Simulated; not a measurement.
# NiCr2S4, PBE: a self-consistent calculation at fixed positions

Program: an electronic-structure code (development build), plane waves with its own PAW datasets. The cell is strained, with displaced atoms. It was generated, and needn't be a real material.

## Input

Lengths are in Å, energies in eV and positions fractional. Keys for the starting density, mixing and convergence are left out.

```yaml
crystal:
  lattice:
    - [-0.019974, 3.346763, 0.028681]
    - [5.715506, -0.034692, 0.053392]
    - [-2.819585, 1.643428, -5.37485]
  atoms:
    - { symbol: Ni, position: [0.507603, 0.47885, 0.989534] }
    - { symbol: Cr, position: [0.257388, 0.782387, 0.523942] }
    - { symbol: Cr, position: [0.778147, 0.230999, 0.486985] }
    - { symbol: S, position: [0.875342, 0.485748, 0.273247] }
    - { symbol: S, position: [0.118701, 0.528915, 0.747855] }
    - { symbol: S, position: [0.36835, 0.945067, 0.229403] }
    - { symbol: S, position: [0.611353, 0.061369, 0.754504] }
kpoints:
  mp_grid: { grid: [6, 4, 4], shift: [0.5, 0.0, 0.0] }
magnetization:
  spin_polarized: false
scf:
  occupations: { method: cold, width: 0.1796 }
  lower_state_search: "off"
hamiltonian:
  pseudopotentials: { kind: paw }
  xc: pbe
basis:
  ecutwfc: 420
```

## Result

- Free energy: -16206.1288 eV per cell, -2315.1613 eV per atom (its zero depends on the PAW datasets)
- Energy extrapolated to zero smearing: -16206.1248 eV per cell
- Valence electrons: 70
- k-points at the start of the run: 48
- Spin: not polarised

Electrons near each atom are the smooth valence density's integral over a sphere (radii in Å: Ni 1.38, Cr 1.40, S 1.32). The spheres may overlap, only waves up to 11 Å⁻¹ are summed, and the values aren't ionic charges.

| Atom | Electrons |
|---|---|
| Ni 1 | 18.06 |
| Cr 2 | 13.80 |
| Cr 3 | 13.83 |
| S 4 | 5.53 |
| S 5 | 5.53 |
| S 6 | 5.44 |
| S 7 | 5.69 |

Long-wave Fourier components of the smooth valence density, as the integral over the cell of the density times exp(-iG·r), in electrons:

| h k l | d, Å | Re | Im |
|---|---|---|---|
| 0 0 1 | 5.362 | -7.78 | 1.98 |
| 0 1 -1 | 5.045 | -17.7 | -0.85 |
| 0 1 0 | 5.043 | -12.5 | -2.06 |
| 1 0 0 | 3.210 | -12.7 | 0.36 |
| 1 0 1 | 3.179 | -13.6 | -1.06 |
| 0 1 -2 | 3.031 | -15.0 | 1.04 |
| 0 1 1 | 3.030 | -16.5 | -2.21 |
| 1 -1 1 | 2.903 | 26.6 | -3.77 |
| 1 1 0 | 2.873 | 26.1 | -1.68 |
| 0 2 -1 | 2.858 | 26.2 | 2.07 |
| 0 0 2 | 2.681 | 21.3 | 0.68 |
| 1 -1 0 | 2.569 | -10.5 | -1.59 |
| 1 1 -1 | 2.548 | 2.33 | 2.37 |
| 1 -1 2 | 2.537 | 2.42 | 2.10 |

This state isn't known to be the ground state. Spin polarisation was switched off, and a magnetic state may lie much lower.
